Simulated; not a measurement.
# Se2K3NaO8, PBE: a self-consistent calculation at fixed positions

Program: an electronic-structure code (development build), plane waves with its own PAW datasets. The cell is strained, with displaced atoms. It was generated, and needn't be a real material.

## Input

Lengths are in Å, energies in eV and positions fractional. Keys for the starting density, mixing and convergence are left out.

```yaml
crystal:
  lattice:
    - [5.781064, -6.9e-05, -0.000503]
    - [-2.890592, 5.004336, 0.004015]
    - [-0.000644, 0.005557, 7.411062]
  atoms:
    - { symbol: Se, position: [0.321447, 0.646916, 0.285499] }
    - { symbol: Se, position: [0.661033, 0.343197, 0.752984] }
    - { symbol: K, position: [0.336225, 0.688257, 0.821962] }
    - { symbol: K, position: [0.686168, 0.331908, 0.165057] }
    - { symbol: K, position: [0.028505, 0.023988, 0.481406] }
    - { symbol: Na, position: [0.009157, 0.012566, 0.008103] }
    - { symbol: O, position: [0.353764, 0.711276, 0.507021] }
    - { symbol: O, position: [0.692713, 0.348528, 0.490806] }
    - { symbol: O, position: [0.169005, 0.335582, 0.199097] }
    - { symbol: O, position: [0.63308, 0.821064, 0.199188] }
    - { symbol: O, position: [0.171973, 0.805579, 0.187893] }
    - { symbol: O, position: [0.355333, 0.18376, 0.80678] }
    - { symbol: O, position: [0.844984, 0.649509, 0.802418] }
    - { symbol: O, position: [0.822097, 0.173938, 0.796946] }
kpoints:
  mp_grid: { grid: [4, 4, 3], shift: [0.0, 0.0, 0.5] }
magnetization:
  spin_polarized: false
scf:
  occupations: { method: fermi_dirac }
  lower_state_search: "off"
hamiltonian:
  pseudopotentials: { kind: paw }
  xc: pbe
basis:
  ecutwfc: 420
```

## Result

- Free energy: -21574.8148 eV per cell, -1541.0582 eV per atom (its zero depends on the PAW datasets)
- Energy extrapolated to zero smearing: -21574.8148 eV per cell
- Valence electrons: 116
- k-points at the start of the run: 26
- Spin: not polarised

Electrons near each atom are the smooth valence density's integral over a sphere (radii in Å: Se 1.40, K 1.40, Na 1.40, O 0.95). The spheres may overlap, only waves up to 11 Å⁻¹ are summed, and the values aren't ionic charges.

| Atom | Electrons |
|---|---|
| Se 1 | 17.68 |
| Se 2 | 17.98 |
| K 3 | 7.89 |
| K 4 | 7.90 |
| K 5 | 7.83 |
| Na 6 | 8.50 |
| O 7 | 5.72 |
| O 8 | 5.52 |
| O 9 | 5.75 |
| O 10 | 5.74 |
| O 11 | 5.74 |
| O 12 | 5.86 |
| O 13 | 5.85 |
| O 14 | 5.74 |

Long-wave Fourier components of the smooth valence density, as its integral over the cell times exp(-iG·r), in electrons:

| h k l | d, Å | Re | Im |
|---|---|---|---|
| 0 0 1 | 7.411 | 4.71 | -0.77 |
| 1 -1 0 | 5.006 | -9.47 | -0.39 |
| 1 0 0 | 5.006 | -6.03 | -1.45 |
| 0 1 0 | 5.004 | -8.28 | -0.94 |
| 0 1 1 | 4.150 | 24.3 | -2.67 |
| 1 -1 -1 | 4.150 | -17.4 | -1.82 |
| 1 0 1 | 4.149 | -15.0 | -0.16 |
| 1 0 -1 | 4.147 | 26.4 | 5.15 |
| 1 -1 1 | 4.147 | 28.2 | -3.80 |
| 0 1 -1 | 4.144 | -13.7 | -2.72 |
| 0 0 2 | 3.705 | -29.4 | 5.33 |
| 0 1 2 | 2.980 | 15.7 | -1.80 |
| 1 -1 -2 | 2.980 | 20.5 | 0.44 |
| 1 0 2 | 2.979 | 22.1 | -3.01 |

This state isn't known to be the ground state.
